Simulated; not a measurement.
# Lu2P2O8, PBE: a self-consistent calculation at fixed positions

Program: an electronic-structure code (development build), plane waves with its own PAW datasets. The cell is a slab in vacuum. It was generated, and needn't be a real material.

## Input

Lengths are in Å, energies in eV and positions fractional. Keys for the starting density, mixing and convergence are left out.

```yaml
crystal:
  lattice:
    - [5.772782, 0.0, 0.0]
    - [-2.581831, 5.176754, 0.0]
    - [0.0, 0.0, 12.631424]
  atoms:
    - { symbol: Lu, position: [0.807865, 0.057355, 0.031244] }
    - { symbol: Lu, position: [0.804015, 0.564383, 0.229456] }
    - { symbol: P, position: [0.337571, 0.084648, 0.216215] }
    - { symbol: P, position: [0.342041, 0.577575, 0.034821] }
    - { symbol: O, position: [0.111018, 0.027303, 0.173235] }
    - { symbol: O, position: [0.098448, 0.496672, 0.101862] }
    - { symbol: O, position: [0.258062, 0.833157, 0.294618] }
    - { symbol: O, position: [0.746451, 0.826855, 0.360504] }
    - { symbol: O, position: [0.551992, 0.618749, 0.095546] }
    - { symbol: O, position: [0.404961, 0.349278, 0.290899] }
    - { symbol: O, position: [0.927732, 0.322196, 0.358426] }
    - { symbol: O, position: [0.580107, 0.153702, 0.157297] }
kpoints:
  mp_grid: { grid: [4, 4, 1], shift: [0.0, 0.0, 0.0] }
magnetization:
  spin_polarized: false
scf:
  occupations: { method: fermi_dirac }
  lower_state_search: "off"
hamiltonian:
  pseudopotentials: { kind: paw }
  xc: pbe
basis:
  ecutwfc: 420
```

## Result

- Free energy: -35508.2166 eV per cell, -2959.0180 eV per atom (its zero depends on the PAW datasets)
- Energy extrapolated to zero smearing: -35508.0069 eV per cell
- Valence electrons: 108
- k-points at the start of the run: 10
- Spin: not polarised

Electrons near each atom are the smooth valence density's integral over a sphere (radii in Å: Lu 1.40, P 1.39, O 0.95). The spheres may overlap, only waves up to 11 Å⁻¹ are summed, and the values aren't ionic charges.

| Atom | Electrons |
|---|---|
| Lu 1 | 22.61 |
| Lu 2 | 22.85 |
| P 3 | 10.40 |
| P 4 | 8.06 |
| O 5 | 6.15 |
| O 6 | 5.86 |
| O 7 | 5.65 |
| O 8 | 5.19 |
| O 9 | 6.09 |
| O 10 | 5.67 |
| O 11 | 5.17 |
| O 12 | 5.99 |

Long-wave Fourier components of the smooth valence density, as its integral over the cell times exp(-iG·r), in electrons:

| h k l | d, Å | Re | Im |
|---|---|---|---|
| 0 0 1 | 12.631 | 36.9 | -72.1 |
| 0 0 2 | 6.316 | -14.6 | -21.0 |
| 0 1 0 | 5.177 | -1.31 | -0.77 |
| 1 0 0 | 5.166 | 9.53 | 30.8 |
| 1 -1 0 | 4.914 | 2.81 | 2.11 |
| 0 1 1 | 4.790 | 13.9 | 6.62 |
| 0 1 -1 | 4.790 | 7.68 | -16.8 |
| 1 0 1 | 4.782 | 19.1 | 9.33 |
| 1 0 -1 | 4.782 | -13.3 | 19.2 |
| 1 -1 1 | 4.580 | -19.2 | 16.9 |
| 1 -1 -1 | 4.580 | 19.7 | 21.4 |
| 0 0 3 | 4.210 | 12.9 | 0.01 |
| 0 1 2 | 4.004 | 21.4 | -8.98 |
| 0 1 -2 | 4.004 | 26.4 | -7.34 |

This state isn't known to be the ground state.
